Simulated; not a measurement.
# Ni4WLi2Co4Ge2, a composed functional: a self-consistent calculation at fixed positions

Program: an electronic-structure code (development build), plane waves with its own PAW datasets. The cell is a stack of two films. It was generated, and needn't be a real material.

## Input

Lengths are in Å, energies in eV and positions fractional. Keys for the starting density, mixing and convergence are left out.

```yaml
crystal:
  lattice:
    - [3.800167, 0.027892, 0.047173]
    - [-1.927833, -3.898073, 0.096247]
    - [0.139419, -0.355986, 11.230999]
  atoms:
    - { symbol: Ni, position: [0.077913, 0.286278, 0.252006] }
    - { symbol: Ni, position: [0.629066, 0.466491, 0.100562] }
    - { symbol: Ni, position: [0.951273, 0.069625, 0.035721] }
    - { symbol: Ni, position: [0.335337, 0.874586, 0.171211] }
    - { symbol: W, position: [0.769526, 0.669461, 0.331702] }
    - { symbol: Li, position: [0.299047, 0.219972, 0.452665] }
    - { symbol: Li, position: [0.901998, 0.520336, 0.727845] }
    - { symbol: Co, position: [0.223525, 0.165481, 0.675359] }
    - { symbol: Co, position: [0.895465, 0.530873, 0.944006] }
    - { symbol: Co, position: [0.904873, 0.486156, 0.527877] }
    - { symbol: Co, position: [0.607957, 0.886496, 0.807629] }
    - { symbol: Ge, position: [0.619095, 0.89107, 0.589556] }
    - { symbol: Ge, position: [0.219796, 0.192549, 0.881949] }
kpoints:
  mp_grid: { grid: [5, 5, 2], shift: [0.0, 0.0, 0.5] }
magnetization:
  spin_polarized: false
scf:
  occupations: { method: fermi_dirac, width: 0.1083 }
  lower_state_search: "off"
hamiltonian:
  pseudopotentials: { kind: paw }
  xc: { exchange: slater, correlation: vwn5 }
basis:
  ecutwfc: 420
```

## Result

- Free energy: -62308.2481 eV per cell, -4792.9422 eV per atom (its zero depends on the PAW datasets)
- Energy extrapolated to zero smearing: -62307.9432 eV per cell
- Valence electrons: 188
- k-points at the start of the run: 25
- Spin: not polarised

Electrons near each atom are the smooth valence density's integral over a sphere (radii in Å: Ni 1.38, W 1.40, Li 1.40, Co 1.39, Ge 1.40). The spheres may overlap, only waves up to 11 Å⁻¹ are summed, and the values aren't ionic charges.

| Atom | Electrons |
|---|---|
| Ni 1 | 17.88 |
| Ni 2 | 18.24 |
| Ni 3 | 18.37 |
| Ni 4 | 17.77 |
| W 5 | 12.29 |
| Li 6 | 3.53 |
| Li 7 | 3.47 |
| Co 8 | 16.88 |
| Co 9 | 17.28 |
| Co 10 | 16.87 |
| Co 11 | 16.79 |
| Ge 12 | 13.26 |
| Ge 13 | 14.00 |

Long-wave Fourier components of the smooth valence density, as its integral over the cell times exp(-iG·r), in electrons:

| h k l | d, Å | Re | Im |
|---|---|---|---|
| 0 0 1 | 11.212 | 26.0 | -1.65 |
| 0 0 2 | 5.606 | 0.04 | -22.1 |
| 0 1 0 | 3.878 | 2.25 | -12.2 |
| 0 1 1 | 3.738 | 7.85 | 11.2 |
| 0 0 3 | 3.737 | -7.85 | 19.0 |
| 0 1 -1 | 3.596 | 3.53 | -23.1 |
| 1 -1 0 | 3.433 | 13.4 | 0.82 |
| 1 0 0 | 3.391 | 19.1 | 10.8 |
| 1 0 1 | 3.292 | 1.40 | -6.94 |
| 0 1 2 | 3.287 | -23.7 | -10.1 |
| 1 -1 -1 | 3.287 | 15.3 | -8.76 |
| 1 -1 1 | 3.278 | 5.26 | -0.77 |
| 1 0 -1 | 3.201 | 6.15 | 7.54 |
| 0 1 -2 | 3.100 | -17.3 | 8.79 |

This state isn't known to be the ground state.
